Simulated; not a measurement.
# Lu2Si2O7, PBE: a self-consistent calculation at fixed positions

Program: an electronic-structure code (development build), plane waves with its own PAW datasets. The cell matches entry 8100597 of the Crystallography Open Database, at 0.964 times its volume per atom.

## Input

Lengths are in Å, energies in eV and positions fractional. Keys for the starting density, mixing and convergence are left out.

```yaml
crystal:
  lattice:
    - [3.33995114, 4.36386695, 0.0]
    - [3.33995114, -4.36386695, 0.0]
    - [0.9668472, 0.0, -4.55256777]
  atoms:
    - { symbol: Lu, position: [0.30718, 0.69282, 0.0] }
    - { symbol: Lu, position: [0.69282, 0.30718, 0.0] }
    - { symbol: Si, position: [0.2196, 0.2196, 0.5879] }
    - { symbol: Si, position: [0.7804, 0.7804, 0.4121] }
    - { symbol: O, position: [0.0, 0.0, 0.5] }
    - { symbol: O, position: [0.3832, 0.3832, 0.2844] }
    - { symbol: O, position: [0.6168, 0.6168, 0.7156] }
    - { symbol: O, position: [0.3877, 0.0857, 0.78] }
    - { symbol: O, position: [0.9143, 0.6123, 0.22] }
    - { symbol: O, position: [0.6123, 0.9143, 0.22] }
    - { symbol: O, position: [0.0857, 0.3877, 0.78] }
kpoints:
  mp_grid: { grid: [4, 4, 4], shift: [0.5, 0.5, 0.5] }
magnetization:
  spin_polarized: true
scf:
  occupations: { method: fermi_dirac }
hamiltonian:
  pseudopotentials: { kind: paw }
  xc: pbe
basis:
  ecutwfc: 420
```

## Result

- Free energy: -34725.9186 eV per cell, -3156.9017 eV per atom (its zero depends on the PAW datasets)
- Energy extrapolated to zero smearing: -34725.9186 eV per cell
- Valence electrons: 100
- k-points at the start of the run: 20
- Spin: collinear, with every site's spin moment under 0.01 μB

Electrons near each atom are the smooth valence density's integral over a sphere (radii in Å: Lu 1.40, Si 1.40, O 0.95). The spheres may overlap, only waves up to 11 Å⁻¹ are summed, and the values aren't ionic charges.

| Atom | Electrons |
|---|---|
| Lu 1 | 23.16 |
| Lu 2 | 23.16 |
| Si 3 | 7.68 |
| Si 4 | 7.68 |
| O 5 | 6.02 |
| O 6 | 5.94 |
| O 7 | 5.94 |
| O 8 | 5.91 |
| O 9 | 5.91 |
| O 10 | 5.91 |
| O 11 | 5.91 |

Long-wave Fourier components of the smooth valence density, as its integral over the cell times exp(-iG·r), in electrons:

| h k l | d, Å | Re | Im |
|---|---|---|---|
| 1 0 0 | 5.231 | -15.8 | 0.00 |
| 0 1 0 | 5.231 | -15.8 | 0.00 |
| 0 0 1 | 4.553 | 34.1 | 0.00 |
| 1 -1 0 | 4.364 | -17.4 | 0.00 |
| 0 1 1 | 3.757 | -10.7 | 0.00 |
| 1 0 1 | 3.757 | -10.7 | 0.00 |
| 1 1 0 | 3.267 | 20.6 | 0.00 |
| 0 1 -1 | 3.182 | -21.6 | 0.00 |
| 1 0 -1 | 3.182 | -21.6 | 0.00 |
| 1 -1 1 | 3.150 | -36.2 | 0.00 |
| 1 -1 -1 | 3.150 | -36.2 | 0.00 |
| 1 1 1 | 2.962 | 39.7 | 0.00 |
| 1 -2 0 | 2.658 | 25.0 | 0.00 |
| 2 -1 0 | 2.658 | 25.0 | 0.00 |

This state isn't known to be the ground state.
